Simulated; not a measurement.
# Ge8Li4Ca4, a composed functional: a self-consistent calculation at fixed positions

Program: an electronic-structure code (development build), plane waves with its own PAW datasets. The cell is strained, with displaced atoms. It was generated, and needn't be a real material.

## Input

Lengths are in Å, energies in eV and positions fractional. Keys for the starting density, mixing and convergence are left out.

```yaml
crystal:
  lattice:
    - [7.92882, 0.150789, 0.147843]
    - [0.073432, 3.972392, 0.044372]
    - [0.197307, 0.1216, 10.86575]
  atoms:
    - { symbol: Ge, position: [0.645985, 0.308811, 0.676964] }
    - { symbol: Ge, position: [0.864422, 0.756188, 0.149147] }
    - { symbol: Ge, position: [0.129273, 0.217771, 0.845279] }
    - { symbol: Ge, position: [0.346046, 0.77347, 0.324275] }
    - { symbol: Li, position: [0.988435, 0.207197, 0.614991] }
    - { symbol: Li, position: [0.495607, 0.735034, 0.104229] }
    - { symbol: Li, position: [0.523432, 0.234671, 0.866125] }
    - { symbol: Li, position: [0.995814, 0.735315, 0.368039] }
    - { symbol: Ge, position: [0.239722, 0.273925, 0.432725] }
    - { symbol: Ge, position: [0.261422, 0.653561, 0.931223] }
    - { symbol: Ge, position: [0.74261, 0.231207, 0.052094] }
    - { symbol: Ge, position: [0.760632, 0.752227, 0.569129] }
    - { symbol: Ca, position: [0.097176, 0.266756, 0.136379] }
    - { symbol: Ca, position: [0.378859, 0.769724, 0.617044] }
    - { symbol: Ca, position: [0.642791, 0.206565, 0.343537] }
    - { symbol: Ca, position: [0.866768, 0.748059, 0.853851] }
kpoints:
  mp_grid: { grid: [3, 5, 2], shift: [0.0, 0.5, 0.0] }
magnetization:
  spin_polarized: false
scf:
  occupations: { method: methfessel_paxton, width: 0.0217 }
  lower_state_search: "off"
hamiltonian:
  pseudopotentials: { kind: paw }
  xc: { exchange: slater, correlation: lyp }
basis:
  ecutwfc: 420
```

## Result

- Free energy: -41253.9287 eV per cell, -2578.3705 eV per atom (its zero depends on the PAW datasets)
- Energy extrapolated to zero smearing: -41253.9285 eV per cell
- Valence electrons: 164
- k-points at the start of the run: 16
- Spin: not polarised

Electrons near each atom are the smooth valence density's integral over a sphere (radii in Å: Ge 1.40, Li 1.40, Ca 1.40). The spheres may overlap, only waves up to 11 Å⁻¹ are summed, and the values aren't ionic charges.

| Atom | Electrons |
|---|---|
| Ge 1 | 13.12 |
| Ge 2 | 13.15 |
| Ge 3 | 13.07 |
| Ge 4 | 13.03 |
| Li 5 | 2.67 |
| Li 6 | 2.65 |
| Li 7 | 2.88 |
| Li 8 | 2.70 |
| Ge 9 | 13.01 |
| Ge 10 | 13.01 |
| Ge 11 | 13.05 |
| Ge 12 | 13.03 |
| Ca 13 | 8.59 |
| Ca 14 | 8.48 |
| Ca 15 | 8.44 |
| Ca 16 | 8.52 |

Long-wave Fourier components of the smooth valence density, as its integral over the cell times exp(-iG·r), in electrons:

| h k l | d, Å | Re | Im |
|---|---|---|---|
| 0 0 1 | 10.858 | 3.85 | 0.81 |
| 1 0 0 | 7.921 | 3.73 | 2.90 |
| 1 0 1 | 6.512 | 18.0 | 1.42 |
| 1 0 -1 | 6.292 | 25.6 | 3.73 |
| 0 0 2 | 5.429 | 5.84 | 0.76 |
| 1 0 2 | 4.556 | 46.7 | -1.66 |
| 1 0 -2 | 4.404 | -42.5 | -1.49 |
| 0 1 0 | 3.970 | -4.06 | -0.63 |
| 2 0 0 | 3.960 | -43.8 | 0.67 |
| 2 0 1 | 3.765 | 17.6 | -1.55 |
| 0 1 1 | 3.754 | 3.17 | -8.84 |
| 0 1 -1 | 3.703 | -9.20 | 2.07 |
| 2 0 -1 | 3.678 | -11.4 | -0.91 |
| 0 0 3 | 3.619 | 2.22 | 2.81 |

This state isn't known to be the ground state.
